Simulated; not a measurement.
# IrMn3N, a composed functional: a self-consistent calculation at fixed positions

Program: an electronic-structure code (development build), plane waves with its own PAW datasets. The cell matches entry 1009040 of the Crystallography Open Database, at 1.023 times its volume per atom.

## Input

Lengths are in Å, energies in eV and positions fractional. Keys for the starting density, mixing and convergence are left out.

```yaml
crystal:
  lattice:
    - [3.942458, 0.0, 0.0]
    - [0.0, 3.942458, 0.0]
    - [0.0, 0.0, 3.942458]
  atoms:
    - { symbol: Ir, position: [0.0, 0.0, 0.0], spin: 1.0 }
    - { symbol: Mn, position: [0.0, 0.5, 0.5], spin: 4.5 }
    - { symbol: Mn, position: [0.5, 0.0, 0.5], spin: 4.5 }
    - { symbol: Mn, position: [0.5, 0.5, 0.0], spin: 4.5 }
    - { symbol: "N", position: [0.5, 0.5, 0.5] }
kpoints:
  mp_grid: { grid: [3, 3, 3], shift: [0, 0, 0] }
magnetization:
  spin_polarized: true
scf:
  occupations: { method: fermi_dirac }
hamiltonian:
  pseudopotentials: { kind: paw }
  xc:
    exchange: pbe
    correlation: pbe
    exx: [{ coeff: 0.349, omega: 0.583 }, { coeff: 0.057 }]
basis:
  ecutwfc: 420
```

## Result

The hybrid ran on the mesh above. Its free energy and density were then corrected to a 5×5×5 mesh, by adding the change that a PBE run showed between the two meshes.

- Free energy: -24016.5032 eV per cell, -4803.3006 eV per atom (its zero depends on the PAW datasets)
- Valence electrons: 67
- Spin: collinear
- Total spin moment of the cell: about 4.1 μB

Electrons near each atom are the smooth valence density's integral over a sphere (radii in Å: Ir 1.40, Mn 1.40, N 1.02). The spheres may overlap, only waves up to 11 Å⁻¹ are summed, and the values aren't ionic charges. The spin moments are the program's own, from other spheres that don't overlap.

| Atom | Electrons | Spin moment, μB |
|---|---|---|
| Ir 1 | 16.05 | 0.24 |
| Mn 2 | 14.79 | -3.43 |
| Mn 3 | 14.79 | 3.51 |
| Mn 4 | 14.79 | 3.51 |
| N 5 | 5.23 | -0.04 |

Long-wave Fourier components of the smooth valence density, as its integral over the cell times exp(-iG·r), in electrons:

| h k l | d, Å | Re | Im |
|---|---|---|---|
| 0 0 1 | 3.942 | -3.40 | 0.00 |
| 0 1 0 | 3.942 | -3.40 | 0.00 |
| 1 0 0 | 3.942 | -3.44 | 0.00 |
| 0 1 1 | 2.788 | 2.59 | 0.00 |
| 0 1 -1 | 2.788 | 2.59 | 0.00 |
| 1 0 1 | 2.788 | 2.55 | 0.00 |
| 1 0 -1 | 2.788 | 2.55 | 0.00 |
| 1 1 0 | 2.788 | 2.55 | 0.00 |
| 1 -1 0 | 2.788 | 2.55 | 0.00 |
| 1 1 1 | 2.276 | 29.8 | 0.00 |
| 1 1 -1 | 2.276 | 29.8 | 0.00 |
| 1 -1 1 | 2.276 | 29.8 | 0.00 |
| 1 -1 -1 | 2.276 | 29.8 | 0.00 |
| 0 0 2 | 1.971 | 29.8 | 0.00 |

This state isn't known to be the ground state.
